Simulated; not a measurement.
# LuK2B2O6, a composed functional: a self-consistent calculation at fixed positions

Program: an electronic-structure code (development build), plane waves with its own PAW datasets. The cell is a known structure type with other elements put in, then strained and with its atoms displaced. It was generated, and needn't be a real material.

## Input

Lengths are in Å, energies in eV and positions fractional. Keys for the starting density, mixing and convergence are left out.

```yaml
crystal:
  lattice:
    - [2.519654, 4.673122, -0.012114]
    - [-2.694115, 4.773847, 0.005856]
    - [0.038291, -3.152983, 5.988136]
  atoms:
    - { symbol: Lu, position: [0.998827, 0.000837, 0.001148] }
    - { symbol: K, position: [0.213436, 0.208556, 0.628424] }
    - { symbol: K, position: [0.794342, 0.789813, 0.371303] }
    - { symbol: B, position: [0.406569, 0.404424, 0.211766] }
    - { symbol: B, position: [0.600151, 0.590804, 0.791086] }
    - { symbol: O, position: [0.249877, 0.249096, 0.209413] }
    - { symbol: O, position: [0.699881, 0.259582, 0.212005] }
    - { symbol: O, position: [0.260995, 0.705413, 0.214017] }
    - { symbol: O, position: [0.294797, 0.744428, 0.782491] }
    - { symbol: O, position: [0.747995, 0.747385, 0.788152] }
    - { symbol: O, position: [0.741921, 0.294523, 0.787423] }
kpoints:
  mp_grid: { grid: [4, 4, 3], shift: [0.0, 0.0, 0.0] }
magnetization:
  spin_polarized: false
scf:
  occupations: { method: tetrahedron }
  lower_state_search: "off"
hamiltonian:
  pseudopotentials: { kind: paw }
  xc: { exchange: r2scan, correlation: pbe }
basis:
  ecutwfc: 500
```

## Result

- Free energy: -21564.3252 eV per cell, -1960.3932 eV per atom (its zero depends on the PAW datasets)
- Valence electrons: 85
- k-points at the start of the run: 26
- Spin: not polarised

Electrons near each atom are the smooth valence density's integral over a sphere (radii in Å: Lu 1.40, K 1.40, B 1.15, O 0.95). The spheres may overlap, only waves up to 11 Å⁻¹ are summed, and the values aren't ionic charges.

| Atom | Electrons |
|---|---|
| Lu 1 | 23.38 |
| K 2 | 7.86 |
| K 3 | 7.86 |
| B 4 | 5.17 |
| B 5 | 5.14 |
| O 6 | 5.83 |
| O 7 | 5.96 |
| O 8 | 5.89 |
| O 9 | 5.91 |
| O 10 | 5.84 |
| O 11 | 5.91 |

Long-wave Fourier components of the smooth valence density, as its integral over the cell times exp(-iG·r), in electrons:

| h k l | d, Å | Re | Im |
|---|---|---|---|
| 0 0 1 | 5.986 | 20.8 | -0.13 |
| 1 1 -1 | 4.567 | 18.0 | 0.09 |
| 0 1 0 | 4.495 | 17.3 | -0.13 |
| 1 0 0 | 4.350 | 16.8 | 0.07 |
| 1 1 0 | 4.176 | 20.1 | 0.01 |
| 0 1 -1 | 4.111 | 19.8 | -0.31 |
| 1 0 -1 | 4.027 | 19.7 | 0.50 |
| 1 1 -2 | 3.256 | 11.4 | 0.47 |
| 0 1 1 | 3.234 | 11.4 | -0.47 |
| 1 0 1 | 3.165 | 11.2 | 0.21 |
| 0 0 2 | 2.993 | -9.75 | -0.55 |
| 1 1 1 | 2.856 | 33.9 | -0.30 |
| 0 1 -2 | 2.832 | 34.7 | 0.04 |
| 1 0 -2 | 2.814 | 35.0 | 0.08 |

This state isn't known to be the ground state.
